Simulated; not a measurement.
# PrB2Al2, PBE: a self-consistent calculation at fixed positions

Program: an electronic-structure code (development build), plane waves with its own PAW datasets. The cell is a known structure type with other elements put in, then strained and with its atoms displaced. It was generated, and needn't be a real material.

## Input

Lengths are in Å, energies in eV and positions fractional. Keys for the starting density, mixing and convergence are left out.

```yaml
crystal:
  lattice:
    - [1.879828, 3.278037, -0.019389]
    - [-1.90256, 3.291161, -0.011305]
    - [-0.014037, -0.030767, 6.51657]
  atoms:
    - { symbol: Pr, position: [0.957408, 0.028148, 0.010993] }
    - { symbol: B, position: [0.257629, 0.379484, 0.250717] }
    - { symbol: B, position: [0.683385, 0.800298, 0.743266] }
    - { symbol: Al, position: [0.299422, 0.305665, 0.665773] }
    - { symbol: Al, position: [0.651645, 0.64203, 0.386791] }
kpoints:
  mp_grid: { grid: [6, 6, 3], shift: [0.5, 0.0, 0.0] }
magnetization:
  spin_polarized: false
scf:
  occupations: { method: fermi_dirac }
  lower_state_search: "off"
hamiltonian:
  pseudopotentials: { kind: paw }
  xc: pbe
basis:
  ecutwfc: 420
```

## Result

- Free energy: -8320.2218 eV per cell, -1664.0444 eV per atom (its zero depends on the PAW datasets)
- Energy extrapolated to zero smearing: -8320.0749 eV per cell
- Valence electrons: 25
- k-points at the start of the run: 54
- Spin: not polarised

Electrons near each atom are the smooth valence density's integral over a sphere (radii in Å: Pr 1.40, B 1.15, Al 1.40). The spheres may overlap, only waves up to 11 Å⁻¹ are summed, and the values aren't ionic charges.

| Atom | Electrons |
|---|---|
| Pr 1 | 10.54 |
| B 2 | 2.67 |
| B 3 | 2.96 |
| Al 4 | 2.54 |
| Al 5 | 2.19 |

Long-wave Fourier components of the smooth valence density, as its integral over the cell times exp(-iG·r), in electrons:

| h k l | d, Å | Re | Im |
|---|---|---|---|
| 0 0 1 | 6.516 | 7.79 | -0.28 |
| 0 1 0 | 3.288 | 4.94 | -0.71 |
| 1 1 0 | 3.284 | 2.71 | 1.48 |
| 1 0 0 | 3.268 | 4.68 | 1.49 |
| 0 0 2 | 3.258 | 2.57 | -0.91 |
| 1 1 -1 | 2.944 | 5.02 | 1.87 |
| 0 1 -1 | 2.936 | 7.31 | -2.34 |
| 0 1 1 | 2.934 | 3.74 | 0.15 |
| 1 0 -1 | 2.931 | 7.44 | 2.14 |
| 1 1 1 | 2.922 | 6.21 | -0.46 |
| 1 0 1 | 2.911 | 3.39 | 0.43 |
| 1 1 -2 | 2.324 | 4.77 | 0.15 |
| 1 0 -2 | 2.317 | 3.62 | 1.34 |
| 0 1 -2 | 2.315 | 3.77 | -0.30 |

This state isn't known to be the ground state.
